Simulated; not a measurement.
# Ba2Ti2O6, r2SCAN +U: a self-consistent calculation at fixed positions

Program: an electronic-structure code (development build), plane waves with its own PAW datasets. The cell matches entry 9016638 of the Crystallography Open Database, at 1.034 times its volume per atom.

## Input

Lengths are in Å, energies in eV and positions fractional. Keys for the starting density, mixing and convergence are left out.

```yaml
crystal:
  lattice:
    - [-4.03229735, 2.86950026, 2.87708471]
    - [0.0, -2.86950026, 2.87708471]
    - [-4.03229735, -2.86950026, -2.87708471]
  atoms:
    - { symbol: Ba, position: [0.0, 0.0, 0.0] }
    - { symbol: Ba, position: [0.5, 0.0, 0.5] }
    - { symbol: Ti, position: [0.00845, 0.5169, 0.49155] }
    - { symbol: Ti, position: [0.50845, 0.5169, 0.99155] }
    - { symbol: O, position: [0.2005, 0.401, 0.7995] }
    - { symbol: O, position: [0.7005, 0.401, 0.2995] }
    - { symbol: O, position: [0.0023, 0.9926, 0.4977] }
    - { symbol: O, position: [0.5023, 0.9926, 0.9977] }
    - { symbol: O, position: [0.2463, 0.5046, 0.2537] }
    - { symbol: O, position: [0.7463, 0.5046, 0.7537] }
kpoints:
  mp_grid: { grid: [3, 5, 3], shift: [0.5, 0.0, 0.5] }
magnetization:
  spin_polarized: false
scf:
  occupations: { method: fermi_dirac }
hamiltonian:
  pseudopotentials: { kind: paw }
  xc: r2scan
  hubbard:
    projectors: all-electron-ortho-atomic
    sites: [{ species: Ti, l: d, u_eff: 3.39 }]
basis:
  ecutwfc: 500
```

## Result

- Free energy: -20359.6734 eV per cell, -2035.9673 eV per atom (its zero depends on the PAW datasets)
- Energy extrapolated to zero smearing: -20359.6734 eV per cell
- Valence electrons: 80
- k-points at the start of the run: 16
- Spin: not polarised

Electrons near each atom are the smooth valence density's integral over a sphere (radii in Å: Ba 1.40, Ti 1.40, O 0.95). The spheres may overlap, only waves up to 11 Å⁻¹ are summed, and the values aren't ionic charges.

| Atom | Electrons |
|---|---|
| Ba 1 | 7.49 |
| Ba 2 | 7.49 |
| Ti 3 | 11.27 |
| Ti 4 | 11.27 |
| O 5 | 5.72 |
| O 6 | 5.72 |
| O 7 | 5.73 |
| O 8 | 5.73 |
| O 9 | 5.73 |
| O 10 | 5.73 |

Eigenvalues of the Hubbard occupation matrices (for one spin):

- Ti 3 3d: 0.16 0.17 0.18 0.27 0.28
- Ti 4 3d: 0.16 0.17 0.18 0.27 0.28

Long-wave Fourier components of the smooth valence density, as its integral over the cell times exp(-iG·r), in electrons:

| h k l | d, Å | Re | Im |
|---|---|---|---|
| 0 1 0 | 4.063 | -14.8 | -3.48 |
| 1 0 -1 | 4.063 | -14.8 | -3.48 |
| 1 0 1 | 4.032 | -16.9 | 0.00 |
| 1 1 -1 | 2.877 | 4.82 | 5.22 |
| 1 -1 -1 | 2.869 | 11.1 | 0.00 |
| 0 0 2 | 2.862 | 12.6 | 7.30 |
| 1 1 1 | 2.862 | 12.6 | -7.30 |
| 1 -1 1 | 2.862 | 12.6 | 7.30 |
| 2 0 0 | 2.862 | 12.6 | -7.30 |
| 0 1 -2 | 2.342 | 9.88 | 9.85 |
| 2 1 0 | 2.342 | 9.88 | 9.85 |
| 0 1 2 | 2.338 | 14.5 | 0.00 |
| 2 -1 0 | 2.338 | 14.5 | 0.00 |
| 0 2 0 | 2.032 | 25.9 | 4.18 |

This state isn't known to be the ground state.
